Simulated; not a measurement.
# OsNbO3, r2SCAN +U with spin-orbit coupling: a self-consistent calculation at fixed positions

Program: an electronic-structure code (development build), plane waves with its own PAW datasets. The cell is a known structure type with other elements put in, at an estimated volume. It was generated, and needn't be a real material.

## Input

Lengths are in Å, energies in eV and positions fractional. Keys for the starting density, mixing and convergence are left out.

```yaml
crystal:
  lattice:
    - [3.637976, 0.0, 0.0]
    - [0.0, 3.637976, 0.0]
    - [0.0, 0.0, 3.637976]
  atoms:
    - { symbol: Os, position: [0.5, 0.5, 0.5], spin: 2, spin_axis: [0.0, 0.0, 1.0] }
    - { symbol: Nb, position: [0.0, 0.0, 0.0], spin: 1, spin_axis: [0.0, 0.0, 1.0] }
    - { symbol: O, position: [0.5, 0.0, 0.0] }
    - { symbol: O, position: [0.0, 0.5, 0.0] }
    - { symbol: O, position: [0.0, 0.0, 0.5] }
kpoints:
  mp_grid: { grid: [5, 5, 5], shift: [0.0, 0.0, 0.0] }
magnetization:
  noncollinear: true
  spin_orbit: true
scf:
  occupations: { method: gaussian, width: 0.236 }
hamiltonian:
  pseudopotentials: { kind: paw_fr }
  xc: r2scan
  hubbard:
    projectors: all-electron-ortho-atomic
    sites: [{ species: Nb, l: d, u_eff: 3.87 }]
basis:
  ecutwfc: 500
```

## Result

- Free energy: -17625.3536 eV per cell, -3525.0707 eV per atom (its zero depends on the PAW datasets)
- Energy extrapolated to zero smearing: -17625.3282 eV per cell
- Valence electrons: 47
- k-points at the start of the run: 18
- Spin: spinor wavefunctions
- Total spin moment of the cell: about (0.0, 0.0, 3.0) μB

Electrons near each atom are the smooth valence density's integral over a sphere (radii in Å: Os 1.40, Nb 1.40, O 0.95). The spheres may overlap, only waves up to 11 Å⁻¹ are summed, and the values aren't ionic charges. The spin moments are the program's own, under a smooth weight round each atom that overlaps its neighbours', so an atom can show some of a neighbour's spin and they needn't add up to the total.

| Atom | Electrons | Spin moment (x, y, z), μB |
|---|---|---|
| Os 1 | 14.48 | 0.00, 0.00, 2.11 |
| Nb 2 | 13.99 | 0.00, 0.00, -0.11 |
| O 3 | 6.06 | 0.00, 0.00, 0.18 |
| O 4 | 6.06 | 0.00, 0.00, 0.18 |
| O 5 | 6.06 | 0.00, 0.00, 0.18 |

Eigenvalues of the Hubbard occupation matrices (spin and orbital together):

- Nb 2 4d: 0.26 0.26 0.26 0.34 0.34 0.34 0.36 0.36 0.37 0.37

Long-wave Fourier components of the smooth valence density, as its integral over the cell times exp(-iG·r), in electrons:

| h k l | d, Å | Re | Im |
|---|---|---|---|
| 0 0 1 | 3.638 | 2.19 | 0.00 |
| 0 1 0 | 3.638 | 2.20 | 0.00 |
| 1 0 0 | 3.638 | 2.20 | 0.00 |
| 0 1 1 | 2.572 | 9.27 | 0.00 |
| 0 1 -1 | 2.572 | 9.27 | 0.00 |
| 1 0 1 | 2.572 | 9.27 | 0.00 |
| 1 0 -1 | 2.572 | 9.27 | 0.00 |
| 1 1 0 | 2.572 | 9.25 | 0.00 |
| 1 -1 0 | 2.572 | 9.25 | 0.00 |
| 1 1 1 | 2.100 | -11.5 | 0.00 |
| 1 1 -1 | 2.100 | -11.5 | 0.00 |
| 1 -1 1 | 2.100 | -11.5 | 0.00 |
| 1 -1 -1 | 2.100 | -11.5 | 0.00 |
| 0 0 2 | 1.819 | 15.8 | 0.00 |

This state isn't known to be the ground state.
